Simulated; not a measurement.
# Ge4Mg2Y4, r2SCAN: a self-consistent calculation at fixed positions

Program: an electronic-structure code (development build), plane waves with its own PAW datasets. The cell is disordered. It was generated, and needn't be a real material.

## Input

Lengths are in Å, energies in eV and positions fractional. Keys for the starting density, mixing and convergence are left out.

```yaml
crystal:
  lattice:
    - [5.647271, 0.383469, 0.627673]
    - [-0.688915, 6.063015, -0.524698]
    - [0.417271, 0.771643, 7.043482]
  atoms:
    - { symbol: Ge, position: [0.634625, 0.629371, 0.866167] }
    - { symbol: Ge, position: [0.727799, 0.770836, 0.17272] }
    - { symbol: Ge, position: [0.980192, 0.925623, 0.713379] }
    - { symbol: Ge, position: [0.178012, 0.282303, 0.695107] }
    - { symbol: Mg, position: [0.309317, 0.915458, 0.229971] }
    - { symbol: Mg, position: [0.905403, 0.13713, 0.275537] }
    - { symbol: "Y", position: [0.514491, 0.94836, 0.598959] }
    - { symbol: "Y", position: [0.127756, 0.537106, 0.018773] }
    - { symbol: "Y", position: [0.916855, 0.560695, 0.487694] }
    - { symbol: "Y", position: [0.450096, 0.37642, 0.322205] }
kpoints:
  mp_grid: { grid: [3, 3, 3], shift: [0.0, 0.0, 0.5] }
magnetization:
  spin_polarized: false
scf:
  occupations: { method: cold, width: 0.0135 }
  lower_state_search: "off"
hamiltonian:
  pseudopotentials: { kind: paw }
  xc: r2scan
basis:
  ecutwfc: 500
```

## Result

- Free energy: -36503.6052 eV per cell, -3650.3605 eV per atom (its zero depends on the PAW datasets)
- Energy extrapolated to zero smearing: -36503.6048 eV per cell
- Valence electrons: 120
- k-points at the start of the run: 14
- Spin: not polarised

Electrons near each atom are the smooth valence density's integral over a sphere (radii in Å: Ge 1.40, Mg 1.40, Y 1.40). The spheres may overlap, only waves up to 11 Å⁻¹ are summed, and the values aren't ionic charges.

| Atom | Electrons |
|---|---|
| Ge 1 | 13.03 |
| Ge 2 | 13.17 |
| Ge 3 | 13.02 |
| Ge 4 | 13.12 |
| Mg 5 | 9.08 |
| Mg 6 | 9.12 |
| Y 7 | 8.89 |
| Y 8 | 8.92 |
| Y 9 | 8.97 |
| Y 10 | 8.97 |

Long-wave Fourier components of the smooth valence density, as its integral over the cell times exp(-iG·r), in electrons:

| h k l | d, Å | Re | Im |
|---|---|---|---|
| 0 0 1 | 6.986 | -4.74 | 0.03 |
| 0 1 0 | 6.113 | 0.40 | 14.6 |
| 1 0 0 | 5.598 | 8.66 | 4.87 |
| 1 0 1 | 4.800 | 2.60 | 13.1 |
| 0 1 1 | 4.661 | -8.33 | 13.4 |
| 0 1 -1 | 4.543 | -11.8 | 16.0 |
| 1 -1 0 | 4.253 | 26.1 | 6.75 |
| 1 0 -1 | 4.035 | -10.2 | -4.20 |
| 1 1 0 | 4.014 | -18.9 | -8.15 |
| 1 -1 1 | 3.836 | 5.75 | 20.2 |
| 1 1 1 | 3.718 | 3.31 | -9.53 |
| 0 0 2 | 3.493 | -29.2 | -10.4 |
| 1 -1 -1 | 3.459 | 7.48 | -8.94 |
| 1 1 -1 | 3.283 | 0.28 | 2.28 |

This state isn't known to be the ground state.
